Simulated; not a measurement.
# AgCd3, a composed functional: a self-consistent calculation at fixed positions

Program: an electronic-structure code (development build), plane waves with its own PAW datasets. The cell is a known structure type with other elements put in, then strained and with its atoms displaced. It was generated, and needn't be a real material.

## Input

Lengths are in Å, energies in eV and positions fractional. Keys for the starting density, mixing and convergence are left out.

```yaml
crystal:
  lattice:
    - [4.968849, 0.01426, -0.005872]
    - [0.01426, 4.965, -0.00181]
    - [-0.005126, -0.00158, 4.368521]
  atoms:
    - { symbol: Ag, position: [0.966709, 0.970386, 0.928764] }
    - { symbol: Cd, position: [0.456464, 0.476705, 0.962304] }
    - { symbol: Cd, position: [0.987188, 0.481995, 0.507812] }
    - { symbol: Cd, position: [0.48749, 0.029289, 0.51909] }
kpoints:
  mp_grid: { grid: [2, 2, 3], shift: [0, 0, 0] }
magnetization:
  spin_polarized: false
scf:
  occupations: { method: cold, width: 0.2354 }
hamiltonian:
  pseudopotentials: { kind: paw }
  xc:
    exchange: pbe
    correlation: pbe
    exx: { coeff: 0.237, omega: 0.307 }
basis:
  ecutwfc: 420
```

## Result

The hybrid ran on the mesh above. Its free energy and density were then corrected to a 4×4×4 mesh, by adding the change that a PBE run showed between the two meshes.

- Free energy: -32366.5199 eV per cell, -8091.6300 eV per atom (its zero depends on the PAW datasets)
- Valence electrons: 79
- k-points at the start of the run: 8
- Spin: not polarised

Electrons near each atom are the smooth valence density's integral over a sphere (radii in Å: Ag 1.40, Cd 1.40). The spheres may overlap, only waves up to 11 Å⁻¹ are summed, and the values aren't ionic charges.

| Atom | Electrons |
|---|---|
| Ag 1 | 17.88 |
| Cd 2 | 18.59 |
| Cd 3 | 18.58 |
| Cd 4 | 18.59 |

Long-wave Fourier components of the smooth valence density, as its integral over the cell times exp(-iG·r), in electrons:

| h k l | d, Å | Re | Im |
|---|---|---|---|
| 1 0 0 | 4.969 | -0.52 | -1.20 |
| 0 1 0 | 4.965 | -1.09 | -4.52 |
| 0 0 1 | 4.369 | -2.63 | 13.3 |
| 1 1 0 | 3.522 | -2.80 | 10.2 |
| 1 -1 0 | 3.502 | -0.40 | -1.17 |
| 1 0 -1 | 3.285 | -1.33 | -2.74 |
| 0 1 -1 | 3.281 | -1.35 | 1.01 |
| 0 1 1 | 3.279 | -1.75 | 7.82 |
| 1 0 1 | 3.277 | -1.79 | 0.23 |
| 1 1 -1 | 2.745 | 49.0 | 4.88 |
| 1 1 1 | 2.739 | 42.5 | 15.5 |
| 1 -1 -1 | 2.734 | 47.4 | -1.32 |
| 1 -1 1 | 2.731 | 47.2 | 10.6 |
| 2 0 0 | 2.484 | 42.7 | 14.1 |

This state isn't known to be the ground state.
